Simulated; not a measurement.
# Cl4Pt2Se10, r2SCAN: a self-consistent calculation at fixed positions

Program: an electronic-structure code (development build), plane waves with its own PAW datasets. The cell is disordered. It was generated, and needn't be a real material.

## Input

Lengths are in Å, energies in eV and positions fractional. Keys for the starting density, mixing and convergence are left out.

```yaml
crystal:
  lattice:
    - [8.321357, -1.73847, 0.409655]
    - [-1.087584, 7.803655, -0.620984]
    - [0.586062, -1.127978, 6.420655]
  atoms:
    - { symbol: Cl, position: [0.93189, 0.930417, 0.036356] }
    - { symbol: Cl, position: [0.69906, 0.651549, 0.301494] }
    - { symbol: Cl, position: [0.891751, 0.565406, 0.93948] }
    - { symbol: Cl, position: [0.265857, 0.944074, 0.263024] }
    - { symbol: Pt, position: [0.199955, 0.268131, 0.194107] }
    - { symbol: Pt, position: [0.855983, 0.365559, 0.283694] }
    - { symbol: Se, position: [0.602879, 0.118019, 0.571899] }
    - { symbol: Se, position: [0.416097, 0.374603, 0.566204] }
    - { symbol: Se, position: [0.230319, 0.012527, 0.717583] }
    - { symbol: Se, position: [0.908867, 0.997865, 0.487768] }
    - { symbol: Se, position: [0.692963, 0.697119, 0.748] }
    - { symbol: Se, position: [0.609911, 0.981893, 0.106526] }
    - { symbol: Se, position: [0.07774, 0.316324, 0.803967] }
    - { symbol: Se, position: [0.332196, 0.684077, 0.890843] }
    - { symbol: Se, position: [0.567174, 0.313909, 0.017592] }
    - { symbol: Se, position: [0.370179, 0.680599, 0.381477] }
kpoints:
  mp_grid: { grid: [3, 3, 3], shift: [0.0, 0.0, 0.0] }
magnetization:
  spin_polarized: false
scf:
  occupations: { method: gaussian, width: 0.2988 }
  lower_state_search: "off"
hamiltonian:
  pseudopotentials: { kind: paw }
  xc: r2scan
basis:
  ecutwfc: 500
```

## Result

- Free energy: -84175.5606 eV per cell, -5260.9725 eV per atom (its zero depends on the PAW datasets)
- Energy extrapolated to zero smearing: -84175.2319 eV per cell
- Valence electrons: 224
- k-points at the start of the run: 14
- Spin: not polarised

Electrons near each atom are the smooth valence density's integral over a sphere (radii in Å: Cl 1.28, Pt 1.40, Se 1.40). The spheres may overlap, only waves up to 11 Å⁻¹ are summed, and the values aren't ionic charges.

| Atom | Electrons |
|---|---|
| Cl 1 | 6.10 |
| Cl 2 | 6.10 |
| Cl 3 | 6.08 |
| Cl 4 | 6.09 |
| Pt 5 | 16.47 |
| Pt 6 | 16.50 |
| Se 7 | 14.58 |
| Se 8 | 14.61 |
| Se 9 | 14.56 |
| Se 10 | 14.54 |
| Se 11 | 14.57 |
| Se 12 | 14.56 |
| Se 13 | 14.54 |
| Se 14 | 14.58 |
| Se 15 | 14.57 |
| Se 16 | 14.53 |

Long-wave Fourier components of the smooth valence density, as its integral over the cell times exp(-iG·r), in electrons:

| h k l | d, Å | Re | Im |
|---|---|---|---|
| 1 0 0 | 7.971 | -21.7 | -2.96 |
| 0 1 0 | 7.254 | 5.29 | -22.1 |
| 1 -1 0 | 6.457 | 10.8 | 17.3 |
| 0 0 1 | 6.295 | -1.53 | 0.73 |
| 0 1 -1 | 5.368 | 0.32 | 0.25 |
| 1 -1 1 | 5.263 | -3.74 | 13.4 |
| 1 0 1 | 5.172 | 13.0 | -3.62 |
| 1 0 -1 | 4.737 | -6.96 | 2.13 |
| 1 1 0 | 4.688 | 1.50 | -9.61 |
| 0 1 1 | 4.312 | -20.7 | 3.80 |
| 2 -1 0 | 4.067 | 27.1 | -0.96 |
| 1 -1 -1 | 4.005 | -20.4 | -19.0 |
| 2 0 0 | 3.986 | -14.5 | 1.61 |
| 1 1 -1 | 3.929 | -17.0 | -2.95 |

This state isn't known to be the ground state.
